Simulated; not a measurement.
# Rh3B2Ce, PBE: a self-consistent calculation at fixed positions

Program: an electronic-structure code (development build), plane waves with its own PAW datasets. The cell is disordered. It was generated, and needn't be a real material.

## Input

Lengths are in Å, energies in eV and positions fractional. Keys for the starting density, mixing and convergence are left out.

```yaml
crystal:
  lattice:
    - [5.192593, 0.701835, 0.423506]
    - [-0.7017, 4.149002, -2.198091]
    - [0.693556, 0.457355, 3.875507]
  atoms:
    - { symbol: Rh, position: [0.194309, 0.750761, 0.775169] }
    - { symbol: Rh, position: [0.905718, 0.567759, 0.331117] }
    - { symbol: Rh, position: [0.746846, 0.978356, 0.169951] }
    - { symbol: B, position: [0.941314, 0.23703, 0.604879] }
    - { symbol: B, position: [0.320517, 0.981662, 0.304939] }
    - { symbol: Ce, position: [0.453396, 0.318221, 0.927867] }
kpoints:
  mp_grid: { grid: [4, 4, 5], shift: [0.5, 0.5, 0.5] }
magnetization:
  spin_polarized: false
scf:
  occupations: { method: fermi_dirac }
  lower_state_search: "off"
hamiltonian:
  pseudopotentials: { kind: paw }
  xc: pbe
basis:
  ecutwfc: 420
```

## Result

- Free energy: -26095.6427 eV per cell, -4349.2738 eV per atom (its zero depends on the PAW datasets)
- Energy extrapolated to zero smearing: -26095.5575 eV per cell
- Valence electrons: 69
- k-points at the start of the run: 40
- Spin: not polarised

Electrons near each atom are the smooth valence density's integral over a sphere (radii in Å: Rh 1.40, B 1.15, Ce 1.40). The spheres may overlap, only waves up to 11 Å⁻¹ are summed, and the values aren't ionic charges.

| Atom | Electrons |
|---|---|
| Rh 1 | 16.46 |
| Rh 2 | 16.34 |
| Rh 3 | 16.52 |
| B 4 | 2.58 |
| B 5 | 2.76 |
| Ce 6 | 9.55 |

Long-wave Fourier components of the smooth valence density, as its integral over the cell times exp(-iG·r), in electrons:

| h k l | d, Å | Re | Im |
|---|---|---|---|
| 1 0 0 | 5.062 | 9.58 | 5.18 |
| 0 1 0 | 4.393 | 0.32 | 12.3 |
| 0 0 1 | 3.542 | 5.20 | -7.19 |
| 0 1 -1 | 3.462 | 10.8 | 0.12 |
| 1 1 0 | 3.383 | -1.49 | 16.1 |
| 1 0 1 | 3.342 | 15.9 | -5.78 |
| 1 -1 0 | 3.256 | -13.3 | -6.09 |
| 1 -1 1 | 3.216 | 10.4 | 0.89 |
| 1 0 -1 | 2.600 | -27.6 | 3.47 |
| 1 1 -1 | 2.598 | 3.63 | -9.11 |
| 2 0 0 | 2.531 | -9.90 | 5.34 |
| 2 0 1 | 2.374 | 6.59 | -4.11 |
| 0 1 1 | 2.359 | 3.68 | -3.13 |
| 1 1 1 | 2.318 | 6.55 | 24.4 |

This state isn't known to be the ground state.
